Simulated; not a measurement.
# La2Se4V2O2, r2SCAN: a self-consistent calculation at fixed positions

Program: an electronic-structure code (development build), plane waves with its own PAW datasets. The cell is strained, with displaced atoms. It was generated, and needn't be a real material.

## Input

Lengths are in Å, energies in eV and positions fractional. Keys for the starting density, mixing and convergence are left out.

```yaml
crystal:
  lattice:
    - [-0.000817, 3.865527, -0.011023]
    - [5.866259, -1.933995, 0.034618]
    - [-0.013653, 0.023927, -8.511671]
  atoms:
    - { symbol: La, position: [0.229026, 0.46155, 0.797117] }
    - { symbol: La, position: [0.768942, 0.546877, 0.193909] }
    - { symbol: Se, position: [0.962567, 0.899061, 0.797475] }
    - { symbol: Se, position: [0.050924, 0.089448, 0.193486] }
    - { symbol: Se, position: [0.642458, 0.281598, 0.537851] }
    - { symbol: Se, position: [0.376084, 0.719774, 0.470435] }
    - { symbol: V, position: [0.486658, 0.995071, 0.000587] }
    - { symbol: V, position: [0.004965, 0.994196, 0.500574] }
    - { symbol: O, position: [0.666218, 0.320316, 0.94602] }
    - { symbol: O, position: [0.330745, 0.684184, 0.068779] }
kpoints:
  mp_grid: { grid: [5, 3, 2], shift: [0.5, 0.0, 0.0] }
magnetization:
  spin_polarized: false
scf:
  occupations: { method: fermi_dirac }
  lower_state_search: "off"
hamiltonian:
  pseudopotentials: { kind: paw }
  xc: r2scan
basis:
  ecutwfc: 500
```

## Result

- Free energy: -41428.1428 eV per cell, -4142.8143 eV per atom (its zero depends on the PAW datasets)
- Energy extrapolated to zero smearing: -41427.9505 eV per cell
- Valence electrons: 124
- k-points at the start of the run: 16
- Spin: not polarised

Electrons near each atom are the smooth valence density's integral over a sphere (radii in Å: La 1.40, Se 1.40, V 1.40, O 0.95). The spheres may overlap, only waves up to 11 Å⁻¹ are summed, and the values aren't ionic charges.

| Atom | Electrons |
|---|---|
| La 1 | 8.15 |
| La 2 | 8.20 |
| Se 3 | 15.19 |
| Se 4 | 15.19 |
| Se 5 | 15.18 |
| Se 6 | 15.19 |
| V 7 | 12.42 |
| V 8 | 12.05 |
| O 9 | 5.73 |
| O 10 | 5.76 |

Long-wave Fourier components of the smooth valence density, as its integral over the cell times exp(-iG·r), in electrons:

| h k l | d, Å | Re | Im |
|---|---|---|---|
| 0 0 1 | 8.511 | -3.21 | 0.71 |
| 0 1 0 | 5.866 | 20.6 | 2.10 |
| 0 1 -1 | 4.845 | 5.54 | 0.28 |
| 0 1 1 | 4.815 | 2.26 | -0.85 |
| 0 0 2 | 4.256 | 20.8 | -3.86 |
| 1 -1 0 | 3.672 | 4.16 | -2.29 |
| 1 0 0 | 3.671 | 3.57 | -1.14 |
| 0 1 -2 | 3.455 | 13.0 | -0.07 |
| 0 1 2 | 3.434 | -7.03 | -1.05 |
| 1 -1 1 | 3.381 | 3.16 | -2.44 |
| 1 0 1 | 3.375 | -3.22 | -0.80 |
| 1 0 -1 | 3.367 | 4.70 | -1.97 |
| 1 -1 -1 | 3.362 | -6.68 | -0.75 |
| 0 2 0 | 2.933 | 4.95 | 1.68 |

This state isn't known to be the ground state.
